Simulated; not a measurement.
# Si4Co2Ho2, a composed functional: a self-consistent calculation at fixed positions

Program: an electronic-structure code (development build), plane waves with its own PAW datasets. The cell is a known structure type with other elements put in, then strained and with its atoms displaced. It was generated, and needn't be a real material.

## Input

Lengths are in Å, energies in eV and positions fractional. Keys for the starting density, mixing and convergence are left out.

```yaml
crystal:
  lattice:
    - [3.970897, -0.013612, -0.111308]
    - [2.01296, -8.081119, -0.079605]
    - [0.109595, -0.011668, -3.897351]
  atoms:
    - { symbol: Si, position: [0.734935, 0.483255, 0.734167] }
    - { symbol: Si, position: [0.220567, 0.486584, 0.244635] }
    - { symbol: Co, position: [0.321227, 0.340529, 0.750004] }
    - { symbol: Co, position: [0.679563, 0.662059, 0.301728] }
    - { symbol: Ho, position: [0.106424, 0.793601, 0.731189] }
    - { symbol: Ho, position: [0.945592, 0.20606, 0.265179] }
    - { symbol: Si, position: [0.462691, 0.111322, 0.755811] }
    - { symbol: Si, position: [0.543814, 0.916974, 0.239506] }
kpoints:
  mp_grid: { grid: [5, 3, 5], shift: [0.0, 0.0, 0.0] }
magnetization:
  spin_polarized: false
scf:
  occupations: { method: fermi_dirac }
  lower_state_search: "off"
hamiltonian:
  pseudopotentials: { kind: paw }
  xc: { exchange: slater, correlation: pbe }
basis:
  ecutwfc: 420
```

## Result

- Free energy: -34491.8348 eV per cell, -4311.4794 eV per atom (its zero depends on the PAW datasets)
- Energy extrapolated to zero smearing: -34491.1577 eV per cell
- Valence electrons: 92
- k-points at the start of the run: 38
- Spin: not polarised

Electrons near each atom are the smooth valence density's integral over a sphere (radii in Å: Si 1.40, Co 1.39, Ho 1.40). The spheres may overlap, only waves up to 11 Å⁻¹ are summed, and the values aren't ionic charges.

| Atom | Electrons |
|---|---|
| Si 1 | 3.70 |
| Si 2 | 3.68 |
| Co 3 | 17.77 |
| Co 4 | 17.27 |
| Ho 5 | 19.02 |
| Ho 6 | 19.15 |
| Si 7 | 4.32 |
| Si 8 | 3.74 |

Long-wave Fourier components of the smooth valence density, as its integral over the cell times exp(-iG·r), in electrons:

| h k l | d, Å | Re | Im |
|---|---|---|---|
| 0 1 0 | 8.074 | -7.86 | -1.00 |
| 0 2 0 | 4.037 | -34.8 | 0.67 |
| 0 0 1 | 3.893 | -7.86 | 0.70 |
| 1 1 0 | 3.858 | 3.12 | -3.08 |
| 1 0 0 | 3.846 | 11.6 | -4.39 |
| 0 1 1 | 3.514 | -2.64 | -4.80 |
| 0 1 -1 | 3.499 | 5.97 | -3.24 |
| 1 2 0 | 3.203 | 11.1 | 2.05 |
| 1 -1 0 | 3.183 | 17.9 | 1.05 |
| 1 1 1 | 2.820 | -37.0 | 6.81 |
| 1 0 1 | 2.811 | 31.7 | -5.83 |
| 0 2 1 | 2.810 | -29.1 | 3.08 |
| 0 2 -1 | 2.794 | 37.2 | 3.63 |
| 0 3 0 | 2.691 | 3.50 | -0.90 |

This state isn't known to be the ground state.
